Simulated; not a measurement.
# Pt6Ta2Zn2F4, revPBE: a self-consistent calculation at fixed positions

Program: an electronic-structure code (development build), plane waves with its own PAW datasets. The cell is a stack of two films. It was generated, and needn't be a real material.

## Input

Lengths are in Å, energies in eV and positions fractional. Keys for the starting density, mixing and convergence are left out.

```yaml
crystal:
  lattice:
    - [4.807206, -0.027622, 0.00255]
    - [0.026717, -4.64109, 0.011141]
    - [0.004999, -0.022578, 9.464786]
  atoms:
    - { symbol: Pt, position: [0.195611, 0.990952, 0.238695] }
    - { symbol: Pt, position: [0.516838, 0.542524, 0.521186] }
    - { symbol: Pt, position: [0.976546, 0.477491, 0.355559] }
    - { symbol: Pt, position: [0.97613, 0.491089, 0.057301] }
    - { symbol: Pt, position: [0.676853, 0.05113, 0.071264] }
    - { symbol: Pt, position: [0.713532, 0.019238, 0.371342] }
    - { symbol: Ta, position: [0.504412, 0.500296, 0.224568] }
    - { symbol: Ta, position: [0.15014, 0.99634, 0.516239] }
    - { symbol: Zn, position: [0.734142, 0.309742, 0.689101] }
    - { symbol: Zn, position: [0.240995, 0.843962, 0.870611] }
    - { symbol: F, position: [0.0397, 0.644473, 0.723976] }
    - { symbol: F, position: [0.549137, 0.465426, 0.876026] }
    - { symbol: F, position: [0.42032, 0.022504, 0.694837] }
    - { symbol: F, position: [0.003596, 0.076656, 0.847607] }
kpoints:
  mp_grid: { grid: [4, 4, 2], shift: [0.5, 0.0, 0.0] }
magnetization:
  spin_polarized: false
scf:
  occupations: { method: fermi_dirac, width: 0.077 }
  lower_state_search: "off"
hamiltonian:
  pseudopotentials: { kind: paw }
  xc: revpbe
basis:
  ecutwfc: 420
```

## Result

- Free energy: -104962.0419 eV per cell, -7497.2887 eV per atom (its zero depends on the PAW datasets)
- Energy extrapolated to zero smearing: -104961.9724 eV per cell
- Valence electrons: 186
- k-points at the start of the run: 16
- Spin: not polarised

Electrons near each atom are the smooth valence density's integral over a sphere (radii in Å: Pt 1.40, Ta 1.40, Zn 1.40, F 0.96). The spheres may overlap, only waves up to 11 Å⁻¹ are summed, and the values aren't ionic charges.

| Atom | Electrons |
|---|---|
| Pt 1 | 17.13 |
| Pt 2 | 17.17 |
| Pt 3 | 17.26 |
| Pt 4 | 16.92 |
| Pt 5 | 16.94 |
| Pt 6 | 17.31 |
| Ta 7 | 11.13 |
| Ta 8 | 11.06 |
| Zn 9 | 11.64 |
| Zn 10 | 12.73 |
| F 11 | 6.71 |
| F 12 | 6.65 |
| F 13 | 6.76 |
| F 14 | 6.88 |

Long-wave Fourier components of the smooth valence density, as its integral over the cell times exp(-iG·r), in electrons:

| h k l | d, Å | Re | Im |
|---|---|---|---|
| 0 0 1 | 9.465 | -7.63 | -22.0 |
| 1 0 0 | 4.807 | 5.86 | 9.11 |
| 0 0 2 | 4.732 | -4.97 | 6.28 |
| 0 1 0 | 4.641 | 3.26 | -5.45 |
| 1 0 1 | 4.288 | 15.7 | -7.11 |
| 1 0 -1 | 4.284 | 3.00 | 6.08 |
| 0 1 1 | 4.175 | 1.56 | -3.23 |
| 0 1 -1 | 4.159 | 7.13 | 2.96 |
| 1 0 2 | 3.374 | 0.92 | 22.6 |
| 1 0 -2 | 3.371 | -9.52 | -0.53 |
| 1 1 0 | 3.358 | 20.6 | -10.4 |
| 0 1 2 | 3.321 | -16.8 | 8.41 |
| 1 -1 0 | 3.320 | -23.6 | -13.9 |
| 0 1 -2 | 3.306 | -1.20 | -2.66 |

This state isn't known to be the ground state.
